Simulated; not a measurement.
# TeRh, PBEsol: a self-consistent calculation at fixed positions

Program: an electronic-structure code (development build), plane waves with its own PAW datasets. The cell is a known structure type with other elements put in, at an estimated volume. It was generated, and needn't be a real material.

## Input

Lengths are in Å, energies in eV and positions fractional. Keys for the starting density, mixing and convergence are left out.

```yaml
crystal:
  lattice:
    - [0.0, 2.749621, 2.749621]
    - [2.749621, 0.0, 2.749621]
    - [2.749621, 2.749621, 0.0]
  atoms:
    - { symbol: Te, position: [0.5, 0.5, 0.5] }
    - { symbol: Rh, position: [0.0, 0.0, 0.0] }
kpoints:
  mp_grid: { grid: [6, 6, 6], shift: [0.0, 0.0, 0.0] }
magnetization:
  spin_polarized: false
scf:
  occupations: { method: fermi_dirac }
  lower_state_search: "off"
hamiltonian:
  pseudopotentials: { kind: paw }
  xc: pbesol
basis:
  ecutwfc: 420
```

## Result

- Free energy: -13240.3588 eV per cell, -6620.1794 eV per atom (its zero depends on the PAW datasets)
- Energy extrapolated to zero smearing: -13240.3345 eV per cell
- Valence electrons: 33
- k-points at the start of the run: 16
- Spin: not polarised

Electrons near each atom are the smooth valence density's integral over a sphere (radii in Å: Te 1.40, Rh 1.40). The spheres may overlap, only waves up to 11 Å⁻¹ are summed, and the values aren't ionic charges.

| Atom | Electrons |
|---|---|
| Te 1 | 14.14 |
| Rh 2 | 16.24 |

Long-wave Fourier components of the smooth valence density, as its integral over the cell times exp(-iG·r), in electrons:

| h k l | d, Å | Re | Im |
|---|---|---|---|
| 0 0 1 | 3.175 | 1.44 | 0.00 |
| 0 1 0 | 3.175 | 1.44 | 0.00 |
| 1 0 0 | 3.175 | 1.44 | 0.00 |
| 1 1 1 | 3.175 | 1.44 | 0.00 |
| 0 1 1 | 2.750 | 18.5 | 0.00 |
| 1 0 1 | 2.750 | 18.5 | 0.00 |
| 1 1 0 | 2.750 | 18.5 | 0.00 |
| 1 2 1 | 1.944 | 12.2 | 0.00 |
| 2 1 1 | 1.944 | 12.2 | 0.00 |
| 0 1 -1 | 1.944 | 12.2 | 0.00 |
| 1 0 -1 | 1.944 | 12.2 | 0.00 |
| 1 1 2 | 1.944 | 12.2 | 0.00 |
| 1 -1 0 | 1.944 | 12.2 | 0.00 |
| 0 1 2 | 1.658 | 0.20 | 0.00 |

This state isn't known to be the ground state.
